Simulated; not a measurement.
# Ir2Y4In6, PBE: a self-consistent calculation at fixed positions

Program: an electronic-structure code (development build), plane waves with its own PAW datasets. The cell is a known structure type with other elements put in, then strained and with its atoms displaced. It was generated, and needn't be a real material.

## Input

Lengths are in Å, energies in eV and positions fractional. Keys for the starting density, mixing and convergence are left out.

```yaml
crystal:
  lattice:
    - [5.670317, -0.056983, 0.085406]
    - [-2.884508, 5.27203, -0.154262]
    - [0.130717, -0.197158, 9.004013]
  atoms:
    - { symbol: Ir, position: [0.009711, 0.998209, 0.998504] }
    - { symbol: Ir, position: [0.002945, 0.016427, 0.490117] }
    - { symbol: "Y", position: [0.674029, 0.34994, 0.55165] }
    - { symbol: "Y", position: [0.333009, 0.654174, 0.05713] }
    - { symbol: "Y", position: [0.657623, 0.340408, 0.952552] }
    - { symbol: "Y", position: [0.311903, 0.662289, 0.455786] }
    - { symbol: In, position: [0.327212, 0.161505, 0.247571] }
    - { symbol: In, position: [0.151844, 0.313777, 0.747905] }
    - { symbol: In, position: [0.841497, 0.165147, 0.255905] }
    - { symbol: In, position: [0.693598, 0.833374, 0.759431] }
    - { symbol: In, position: [0.841633, 0.679841, 0.251725] }
    - { symbol: In, position: [0.154305, 0.832827, 0.750321] }
kpoints:
  mp_grid: { grid: [4, 4, 2], shift: [0.0, 0.0, 0.5] }
magnetization:
  spin_polarized: false
scf:
  occupations: { method: fermi_dirac }
  lower_state_search: "off"
hamiltonian:
  pseudopotentials: { kind: paw }
  xc: pbe
basis:
  ecutwfc: 420
```

## Result

- Free energy: -72857.0662 eV per cell, -6071.4222 eV per atom (its zero depends on the PAW datasets)
- Energy extrapolated to zero smearing: -72856.9519 eV per cell
- Valence electrons: 156
- k-points at the start of the run: 16
- Spin: not polarised

Electrons near each atom are the smooth valence density's integral over a sphere (radii in Å: Ir 1.40, Y 1.40, In 1.40). The spheres may overlap, only waves up to 11 Å⁻¹ are summed, and the values aren't ionic charges.

| Atom | Electrons |
|---|---|
| Ir 1 | 15.91 |
| Ir 2 | 15.90 |
| Y 3 | 8.86 |
| Y 4 | 8.84 |
| Y 5 | 8.86 |
| Y 6 | 8.86 |
| In 7 | 11.74 |
| In 8 | 11.67 |
| In 9 | 11.72 |
| In 10 | 11.73 |
| In 11 | 11.68 |
| In 12 | 11.73 |

Long-wave Fourier components of the smooth valence density, as its integral over the cell times exp(-iG·r), in electrons:

| h k l | d, Å | Re | Im |
|---|---|---|---|
| 0 0 1 | 8.995 | 0.04 | -0.99 |
| 0 1 0 | 5.239 | 23.0 | -1.04 |
| 1 -1 0 | 5.024 | 26.5 | -1.66 |
| 1 0 0 | 4.947 | 27.4 | -0.71 |
| 0 1 -1 | 4.614 | 9.02 | 2.38 |
| 0 0 2 | 4.497 | -8.61 | 2.18 |
| 1 -1 1 | 4.475 | -4.98 | -0.74 |
| 0 1 1 | 4.445 | -7.88 | 0.85 |
| 1 0 1 | 4.344 | 4.65 | 0.63 |
| 1 0 -1 | 4.325 | -8.63 | -0.99 |
| 1 -1 -1 | 4.303 | 8.86 | -2.88 |
| 0 1 -2 | 3.487 | 1.87 | -4.36 |
| 1 -1 2 | 3.431 | 1.79 | 2.33 |
| 0 1 2 | 3.343 | 1.24 | 2.12 |

This state isn't known to be the ground state.
